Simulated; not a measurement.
# Pd3S8P2Ge, PBE: a self-consistent calculation at fixed positions

Program: an electronic-structure code (development build), plane waves with its own PAW datasets. The cell is a crystal's, with a point defect. It was generated, and needn't be a real material.

## Input

Lengths are in Å, energies in eV and positions fractional. Keys for the starting density, mixing and convergence are left out.

```yaml
crystal:
  lattice:
    - [6.909218, -7.6e-05, 0.000697]
    - [-3.454675, 5.983318, -0.000998]
    - [0.000738, -0.000794, 7.317644]
  atoms:
    - { symbol: Pd, position: [0.501282, 0.986626, 0.00692] }
    - { symbol: Pd, position: [0.993259, 0.506939, 0.00596] }
    - { symbol: Pd, position: [0.514522, 0.507596, 0.998142] }
    - { symbol: S, position: [0.186295, 0.82622, 0.168837] }
    - { symbol: S, position: [0.177766, 0.341764, 0.168681] }
    - { symbol: S, position: [0.63023, 0.813342, 0.189729] }
    - { symbol: S, position: [0.826902, 0.173606, 0.814704] }
    - { symbol: S, position: [0.344299, 0.175165, 0.835825] }
    - { symbol: S, position: [0.80517, 0.648789, 0.840561] }
    - { symbol: P, position: [0.339649, 0.661259, 0.297664] }
    - { symbol: P, position: [0.652245, 0.322742, 0.680744] }
    - { symbol: S, position: [0.333196, 0.671861, 0.569743] }
    - { symbol: S, position: [0.65667, 0.326522, 0.425484] }
    - { symbol: Ge, position: [0.071996, 0.841488, 0.524652] }
kpoints:
  mp_grid: { grid: [3, 3, 3], shift: [0.0, 0.0, 0.0] }
magnetization:
  spin_polarized: false
scf:
  occupations: { method: fermi_dirac }
  lower_state_search: "off"
hamiltonian:
  pseudopotentials: { kind: paw }
  xc: pbe
basis:
  ecutwfc: 420
```

## Result

- Free energy: -33942.3119 eV per cell, -2424.4508 eV per atom (its zero depends on the PAW datasets)
- Energy extrapolated to zero smearing: -33942.2177 eV per cell
- Valence electrons: 126
- k-points at the start of the run: 14
- Spin: not polarised

Electrons near each atom are the smooth valence density's integral over a sphere (radii in Å: Pd 1.40, S 1.32, P 1.39, Ge 1.40). The spheres may overlap, only waves up to 11 Å⁻¹ are summed, and the values aren't ionic charges.

| Atom | Electrons |
|---|---|
| Pd 1 | 17.61 |
| Pd 2 | 17.51 |
| Pd 3 | 17.80 |
| S 4 | 5.67 |
| S 5 | 5.47 |
| S 6 | 5.83 |
| S 7 | 5.39 |
| S 8 | 5.47 |
| S 9 | 5.69 |
| P 10 | 5.80 |
| P 11 | 5.40 |
| S 12 | 5.42 |
| S 13 | 5.53 |
| Ge 14 | 12.40 |

Long-wave Fourier components of the smooth valence density, as its integral over the cell times exp(-iG·r), in electrons:

| h k l | d, Å | Re | Im |
|---|---|---|---|
| 0 0 1 | 7.318 | 39.1 | 0.24 |
| 1 -1 0 | 5.984 | -19.1 | -12.3 |
| 1 0 0 | 5.983 | -12.2 | -3.82 |
| 0 1 0 | 5.983 | -14.5 | 12.9 |
| 1 -1 1 | 4.633 | 0.99 | 12.2 |
| 0 1 -1 | 4.633 | -23.5 | -7.79 |
| 1 0 1 | 4.632 | -27.2 | 8.43 |
| 1 0 -1 | 4.632 | -10.4 | 3.85 |
| 0 1 1 | 4.631 | -7.76 | -5.39 |
| 1 -1 -1 | 4.631 | -20.0 | 8.44 |
| 0 0 2 | 3.659 | 39.1 | -4.94 |
| 2 -1 0 | 3.455 | -11.4 | -10.3 |
| 1 -2 0 | 3.454 | -16.2 | -2.53 |
| 1 1 0 | 3.454 | 0.50 | 1.61 |

This state isn't known to be the ground state.
